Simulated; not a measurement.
# TiO2Ag2, a composed functional: a self-consistent calculation at fixed positions

Program: an electronic-structure code (development build), plane waves with its own PAW datasets. The cell is a known structure type with other elements put in, at an estimated volume. It was generated, and needn't be a real material.

## Input

Lengths are in Å, energies in eV and positions fractional. Keys for the starting density, mixing and convergence are left out.

```yaml
crystal:
  lattice:
    - [0.0, 2.98371553, 0.0]
    - [2.58399647, -1.49185827, 0.0]
    - [-0.86132579, 1.49185827, -8.22013732]
  atoms:
    - { symbol: Ti, position: [0.0, 0.0, 0.0], spin: 1.0 }
    - { symbol: O, position: [0.3894, 0.6521, 0.8733] }
    - { symbol: O, position: [0.6106, 0.3479, 0.1267] }
    - { symbol: Ag, position: [0.7911, 0.22333, 0.64113] }
    - { symbol: Ag, position: [0.2089, 0.77667, 0.35887] }
kpoints:
  mp_grid: { grid: [4, 4, 1], shift: [0, 0, 0] }
magnetization:
  spin_polarized: true
scf:
  occupations: { method: gaussian, width: 0.1992 }
hamiltonian:
  pseudopotentials: { kind: paw }
  xc:
    exchange: pbe
    correlation: pbe
    exx: { coeff: 0.142, omega: 0.335 }
basis:
  ecutwfc: 420
```

## Result

The hybrid ran on the mesh above. Its free energy and density were then corrected to a 7×7×3 mesh, by adding the change that a PBE run showed between the two meshes.

- Free energy: -18821.0581 eV per cell, -3764.2116 eV per atom (its zero depends on the PAW datasets)
- Valence electrons: 62
- k-points at the start of the run: 10
- Spin: collinear
- Total spin moment of the cell: about 0.8 μB

Electrons near each atom are the smooth valence density's integral over a sphere (radii in Å: Ti 1.40, O 0.95, Ag 1.40). The spheres may overlap, only waves up to 11 Å⁻¹ are summed, and the values aren't ionic charges. The spin moments are the program's own, from other spheres that don't overlap.

| Atom | Electrons | Spin moment, μB |
|---|---|---|
| Ti 1 | 11.77 | 0.48 |
| O 2 | 5.76 | -0.01 |
| O 3 | 5.76 | -0.01 |
| Ag 4 | 18.02 | 0.02 |
| Ag 5 | 18.02 | 0.02 |

Long-wave Fourier components of the smooth valence density, as its integral over the cell times exp(-iG·r), in electrons:

| h k l | d, Å | Re | Im |
|---|---|---|---|
| 0 0 1 | 8.220 | -3.56 | 0.00 |
| 0 0 2 | 4.110 | 2.67 | 0.00 |
| 0 0 3 | 2.740 | 21.5 | 0.00 |
| 0 1 0 | 2.570 | 5.41 | 0.00 |
| 1 0 0 | 2.570 | 5.85 | 0.00 |
| 1 -1 1 | 2.570 | 5.85 | 0.00 |
| 0 1 -1 | 2.529 | -11.5 | 0.00 |
| 1 0 1 | 2.529 | -14.4 | 0.00 |
| 1 -1 0 | 2.529 | -14.4 | 0.00 |
| 0 1 1 | 2.383 | 12.1 | 0.00 |
| 1 0 -1 | 2.383 | 10.6 | 0.00 |
| 1 -1 2 | 2.383 | 10.6 | 0.00 |
| 0 1 -2 | 2.289 | 30.1 | 0.00 |
| 1 0 2 | 2.289 | 28.1 | 0.00 |

This state isn't known to be the ground state.
